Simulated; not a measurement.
# GeGa4O8, a composed functional: a self-consistent calculation at fixed positions

Program: an electronic-structure code (development build), plane waves with its own PAW datasets. The cell is a slab in vacuum. It was generated, and needn't be a real material.

## Input

Lengths are in Å, energies in eV and positions fractional. Keys for the starting density, mixing and convergence are left out.

```yaml
crystal:
  lattice:
    - [8.304456, 0.0, 0.0]
    - [0.551309, 2.922648, 0.0]
    - [0.0, 0.0, 17.268592]
  atoms:
    - { symbol: Ge, position: [0.941095, 0.753001, 0.249469] }
    - { symbol: Ga, position: [0.587825, 0.337532, 0.298781] }
    - { symbol: Ga, position: [0.349553, 0.972798, 0.192945] }
    - { symbol: Ga, position: [0.706692, 0.281795, 0.138824] }
    - { symbol: Ga, position: [0.259387, 0.559044, 0.030429] }
    - { symbol: O, position: [0.758137, 0.761254, 0.292618] }
    - { symbol: O, position: [0.162793, 0.619721, 0.210365] }
    - { symbol: O, position: [0.513356, 0.39271, 0.194395] }
    - { symbol: O, position: [0.441324, 0.059494, 0.310537] }
    - { symbol: O, position: [0.905823, 0.291265, 0.181521] }
    - { symbol: O, position: [0.034912, 0.121722, 0.313784] }
    - { symbol: O, position: [0.708848, 0.761896, 0.069058] }
    - { symbol: O, position: [0.293923, 0.003558, 0.073425] }
kpoints:
  mp_grid: { grid: [3, 6, 1], shift: [0.0, 0.5, 0.0] }
magnetization:
  spin_polarized: false
scf:
  occupations: { method: fermi_dirac }
  lower_state_search: "off"
hamiltonian:
  pseudopotentials: { kind: paw }
  xc: { exchange: r2scan, correlation: pbesol }
basis:
  ecutwfc: 500
```

## Result

- Free energy: -24042.7185 eV per cell, -1849.4399 eV per atom (its zero depends on the PAW datasets)
- Energy extrapolated to zero smearing: -24042.6132 eV per cell
- Valence electrons: 114
- k-points at the start of the run: 9
- Spin: not polarised

Electrons near each atom are the smooth valence density's integral over a sphere (radii in Å: Ge 1.40, Ga 1.40, O 0.95). The spheres may overlap, only waves up to 11 Å⁻¹ are summed, and the values aren't ionic charges.

| Atom | Electrons |
|---|---|
| Ge 1 | 14.71 |
| Ga 2 | 13.49 |
| Ga 3 | 12.23 |
| Ga 4 | 13.23 |
| Ga 5 | 13.33 |
| O 6 | 5.88 |
| O 7 | 5.64 |
| O 8 | 5.87 |
| O 9 | 5.85 |
| O 10 | 5.85 |
| O 11 | 5.55 |
| O 12 | 5.64 |
| O 13 | 5.98 |

Long-wave Fourier components of the smooth valence density, as the integral over the cell of the density times exp(-iG·r), in electrons:

| h k l | d, Å | Re | Im |
|---|---|---|---|
| 0 0 1 | 17.269 | 32.0 | -88.9 |
| 0 0 2 | 8.634 | -42.4 | -26.4 |
| 1 0 0 | 8.161 | -9.58 | 2.11 |
| 1 0 1 | 7.378 | 4.51 | -3.22 |
| 1 0 -1 | 7.378 | -13.3 | -14.8 |
| 1 0 2 | 5.931 | -4.93 | -11.6 |
| 1 0 -2 | 5.931 | 1.07 | -18.5 |
| 0 0 3 | 5.756 | 1.65 | 18.2 |
| 1 0 3 | 4.704 | -5.92 | 2.67 |
| 1 0 -3 | 4.704 | 2.54 | -11.8 |
| 0 0 4 | 4.317 | 17.0 | -13.8 |
| 2 0 0 | 4.080 | -10.5 | 5.10 |
| 2 0 1 | 3.971 | -21.1 | -0.26 |
| 2 0 -1 | 3.971 | -30.7 | 7.88 |

This state isn't known to be the ground state.
